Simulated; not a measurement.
# Ga2Ti2, r2SCAN: a self-consistent calculation at fixed positions

Program: an electronic-structure code (development build), plane waves with its own PAW datasets. The cell is a known structure type with other elements put in, then strained and with its atoms displaced. It was generated, and needn't be a real material.

## Input

Lengths are in Å, energies in eV and positions fractional. Keys for the starting density, mixing and convergence are left out.

```yaml
crystal:
  lattice:
    - [1.665923, 2.851132, -0.001008]
    - [-1.682328, 2.860603, -0.022191]
    - [0.035521, -0.02246, 5.536228]
  atoms:
    - { symbol: Ga, position: [0.975508, 0.018547, 0.008194] }
    - { symbol: Ga, position: [0.981368, 0.020284, 0.498797] }
    - { symbol: Ti, position: [0.351003, 0.314367, 0.263862] }
    - { symbol: Ti, position: [0.622374, 0.646183, 0.746748] }
kpoints:
  mp_grid: { grid: [6, 6, 3], shift: [0.5, 0.5, 0.0] }
magnetization:
  spin_polarized: false
scf:
  occupations: { method: fermi_dirac }
  lower_state_search: "off"
hamiltonian:
  pseudopotentials: { kind: paw }
  xc: r2scan
basis:
  ecutwfc: 500
```

## Result

- Free energy: -12587.3513 eV per cell, -3146.8378 eV per atom (its zero depends on the PAW datasets)
- Energy extrapolated to zero smearing: -12587.3201 eV per cell
- Valence electrons: 50
- k-points at the start of the run: 54
- Spin: not polarised

Electrons near each atom are the smooth valence density's integral over a sphere (radii in Å: Ga 1.40, Ti 1.40). The spheres may overlap, only waves up to 11 Å⁻¹ are summed, and the values aren't ionic charges.

| Atom | Electrons |
|---|---|
| Ga 1 | 12.93 |
| Ga 2 | 13.14 |
| Ti 3 | 11.52 |
| Ti 4 | 11.46 |

Long-wave Fourier components of the smooth valence density, as the integral over the cell of the density times exp(-iG·r), in electrons:

| h k l | d, Å | Re | Im |
|---|---|---|---|
| 0 0 1 | 5.536 | -1.13 | -0.65 |
| 0 1 0 | 2.896 | 10.6 | -3.12 |
| 1 0 0 | 2.881 | 8.31 | 1.63 |
| 1 1 0 | 2.856 | 13.3 | -0.71 |
| 0 0 2 | 2.768 | 3.87 | 0.14 |
| 0 1 -1 | 2.582 | 11.3 | 2.35 |
| 1 0 1 | 2.563 | -9.03 | -0.63 |
| 0 1 1 | 2.550 | -10.6 | -1.33 |
| 1 0 -1 | 2.549 | 9.72 | 1.94 |
| 1 1 -1 | 2.546 | -11.5 | -1.91 |
| 1 1 1 | 2.530 | 11.9 | 2.00 |
| 0 1 -2 | 2.016 | 17.7 | -0.34 |
| 1 0 2 | 2.003 | 20.7 | 1.39 |
| 1 1 -2 | 1.996 | 17.6 | 1.87 |

This state isn't known to be the ground state.
